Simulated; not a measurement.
# SrZn2As2, PBE: a self-consistent calculation at fixed positions

Program: an electronic-structure code (development build), plane waves with its own PAW datasets. The cell is a known structure type with other elements put in, at an estimated volume. It was generated, and needn't be a real material.

## Input

Lengths are in Å, energies in eV and positions fractional. Keys for the starting density, mixing and convergence are left out.

```yaml
crystal:
  lattice:
    - [2.155019, 3.732598, 0.0]
    - [-2.155019, 3.732598, 0.0]
    - [0.0, 0.0, 7.159293]
  atoms:
    - { symbol: Sr, position: [0.0, 0.0, 0.0] }
    - { symbol: Zn, position: [0.3333, 0.3334, 0.6308] }
    - { symbol: Zn, position: [0.6667, 0.6666, 0.3692] }
    - { symbol: As, position: [0.3333, 0.3334, 0.2508] }
    - { symbol: As, position: [0.6667, 0.6666, 0.7492] }
kpoints:
  mp_grid: { grid: [5, 5, 3], shift: [0.0, 0.0, 0.5] }
magnetization:
  spin_polarized: false
scf:
  occupations: { method: fermi_dirac, width: 0.0386 }
  lower_state_search: "off"
hamiltonian:
  pseudopotentials: { kind: paw }
  xc: pbe
basis:
  ecutwfc: 420
```

## Result

- Free energy: -19897.7124 eV per cell, -3979.5425 eV per atom (its zero depends on the PAW datasets)
- Energy extrapolated to zero smearing: -19897.7123 eV per cell
- Valence electrons: 64
- k-points at the start of the run: 24
- Spin: not polarised

Electrons near each atom are the smooth valence density's integral over a sphere (radii in Å: Sr 1.40, Zn 1.40, As 1.40). The spheres may overlap, only waves up to 11 Å⁻¹ are summed, and the values aren't ionic charges.

| Atom | Electrons |
|---|---|
| Sr 1 | 8.11 |
| Zn 2 | 11.12 |
| Zn 3 | 11.12 |
| As 4 | 14.15 |
| As 5 | 14.15 |

Long-wave Fourier components of the smooth valence density, as its integral over the cell times exp(-iG·r), in electrons:

| h k l | d, Å | Re | Im |
|---|---|---|---|
| 0 0 1 | 7.159 | -6.85 | 0.00 |
| 0 1 0 | 3.733 | -15.0 | 0.00 |
| 1 1 0 | 3.733 | -15.0 | 0.00 |
| 1 0 0 | 3.733 | -15.0 | 0.00 |
| 0 0 2 | 3.580 | -18.2 | 0.00 |
| 0 1 1 | 3.310 | 3.82 | 0.00 |
| 0 1 -1 | 3.310 | 18.6 | 0.00 |
| 1 1 1 | 3.310 | 18.6 | 0.00 |
| 1 1 -1 | 3.310 | 3.81 | 0.00 |
| 1 0 1 | 3.310 | 3.81 | 0.00 |
| 1 0 -1 | 3.310 | 18.6 | 0.00 |
| 0 1 2 | 2.584 | 0.25 | 0.00 |
| 0 1 -2 | 2.584 | 26.6 | 0.00 |
| 1 0 2 | 2.584 | 0.23 | 0.00 |

This state isn't known to be the ground state.
